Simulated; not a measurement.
# BGa3La, BLYP: a self-consistent calculation at fixed positions

Program: an electronic-structure code (development build), plane waves with its own PAW datasets. The cell is a known structure type with other elements put in, at an estimated volume. It was generated, and needn't be a real material.

## Input

Lengths are in Å, energies in eV and positions fractional. Keys for the starting density, mixing and convergence are left out.

```yaml
crystal:
  lattice:
    - [4.406535, 0.0, 0.0]
    - [0.0, 4.406535, 0.0]
    - [0.0, 0.0, 4.406535]
  atoms:
    - { symbol: B, position: [0.5, 0.5, 0.5] }
    - { symbol: Ga, position: [0.0, 0.5, 0.5] }
    - { symbol: Ga, position: [0.5, 0.0, 0.5] }
    - { symbol: Ga, position: [0.5, 0.5, 0.0] }
    - { symbol: La, position: [0.0, 0.0, 0.0] }
kpoints:
  mp_grid: { grid: [4, 4, 4], shift: [0.5, 0.5, 0.5] }
magnetization:
  spin_polarized: false
scf:
  occupations: { method: fermi_dirac }
  lower_state_search: "off"
hamiltonian:
  pseudopotentials: { kind: paw }
  xc: blyp
basis:
  ecutwfc: 420
```

## Result

- Free energy: -17802.4064 eV per cell, -3560.4813 eV per atom (its zero depends on the PAW datasets)
- Energy extrapolated to zero smearing: -17802.3612 eV per cell
- Valence electrons: 53
- k-points at the start of the run: 4
- Spin: not polarised

Electrons near each atom are the smooth valence density's integral over a sphere (radii in Å: B 1.15, Ga 1.40, La 1.40). The spheres may overlap, only waves up to 11 Å⁻¹ are summed, and the values aren't ionic charges.

| Atom | Electrons |
|---|---|
| B 1 | 2.86 |
| Ga 2 | 12.38 |
| Ga 3 | 12.38 |
| Ga 4 | 12.38 |
| La 5 | 8.55 |

Long-wave Fourier components of the smooth valence density, as its integral over the cell times exp(-iG·r), in electrons:

| h k l | d, Å | Re | Im |
|---|---|---|---|
| 0 0 1 | 4.407 | -6.27 | 0.00 |
| 0 1 0 | 4.407 | -6.27 | 0.00 |
| 1 0 0 | 4.407 | -6.27 | 0.00 |
| 0 1 1 | 3.116 | -3.58 | 0.00 |
| 0 1 -1 | 3.116 | -3.58 | 0.00 |
| 1 0 1 | 3.116 | -3.58 | 0.00 |
| 1 0 -1 | 3.116 | -3.58 | 0.00 |
| 1 1 0 | 3.116 | -3.58 | 0.00 |
| 1 -1 0 | 3.116 | -3.58 | 0.00 |
| 1 1 1 | 2.544 | 26.6 | 0.00 |
| 1 1 -1 | 2.544 | 26.6 | 0.00 |
| 1 -1 1 | 2.544 | 26.6 | 0.00 |
| 1 -1 -1 | 2.544 | 26.6 | 0.00 |
| 0 0 2 | 2.203 | 25.0 | 0.00 |

This state isn't known to be the ground state.
